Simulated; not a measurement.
# Ga2H2Bi, HSE06 with spin-orbit coupling: a self-consistent calculation at fixed positions

Program: an electronic-structure code (development build), plane waves with its own PAW datasets. The cell is a known structure type with other elements put in, then strained and with its atoms displaced. It was generated, and needn't be a real material.

## Input

Lengths are in Å, energies in eV and positions fractional. Keys for the starting density, mixing and convergence are left out.

```yaml
crystal:
  lattice:
    - [2.122896, 4.034048, -0.087611]
    - [-2.139046, 4.043372, -0.085984]
    - [-0.001741, -0.107202, 4.603758]
  atoms:
    - { symbol: Ga, position: [0.312936, 0.328336, 0.477692] }
    - { symbol: Ga, position: [0.654565, 0.680564, 0.521512] }
    - { symbol: H, position: [0.327168, 0.305578, 0.08872] }
    - { symbol: H, position: [0.676626, 0.634922, 0.899365] }
    - { symbol: Bi, position: [0.008384, 0.982782, 0.992328] }
kpoints:
  mp_grid: { grid: [3, 3, 2], shift: [0, 0, 0] }
magnetization:
  noncollinear: true
  spin_orbit: true
scf:
  occupations: { method: fermi_dirac }
hamiltonian:
  pseudopotentials: { kind: paw_fr }
  xc: hse06
basis:
  ecutwfc: 420
```

## Result

The hybrid ran on the mesh above. Its free energy and density were then corrected to a 5×5×4 mesh, by adding the change that a PBE run showed between the two meshes.

- Free energy: -20008.2664 eV per cell, -4001.6533 eV per atom (its zero depends on the PAW datasets)
- Valence electrons: 43
- k-points at the start of the run: 10
- Spin: spinor wavefunctions, with every site's spin moment under 0.01 μB

Electrons near each atom are the smooth valence density's integral over a sphere (radii in Å: Ga 1.40, H 0.66, Bi 1.40). The spheres may overlap, only waves up to 11 Å⁻¹ are summed, and the values aren't ionic charges.

| Atom | Electrons |
|---|---|
| Ga 1 | 12.02 |
| Ga 2 | 12.05 |
| H 3 | 0.61 |
| H 4 | 0.62 |
| Bi 5 | 12.66 |

Long-wave Fourier components of the smooth valence density, as its integral over the cell times exp(-iG·r), in electrons:

| h k l | d, Å | Re | Im |
|---|---|---|---|
| 0 0 1 | 4.600 | -9.15 | 0.53 |
| 1 1 0 | 4.036 | -2.59 | -0.47 |
| 0 1 0 | 3.775 | -0.20 | 1.15 |
| 1 0 0 | 3.762 | -0.65 | -1.48 |
| 1 1 -1 | 3.103 | 15.2 | 0.49 |
| 1 1 1 | 2.969 | 20.0 | 1.75 |
| 0 1 -1 | 2.948 | 17.9 | 0.16 |
| 1 0 -1 | 2.944 | 18.4 | 0.28 |
| 0 1 1 | 2.890 | 11.9 | 0.76 |
| 1 0 1 | 2.882 | 12.5 | 0.58 |
| 0 0 2 | 2.300 | 20.8 | 0.63 |
| 1 2 0 | 2.279 | 21.5 | 1.98 |
| 2 1 0 | 2.271 | 21.4 | 2.83 |
| 1 -1 0 | 2.131 | 20.1 | 0.89 |

This state isn't known to be the ground state.
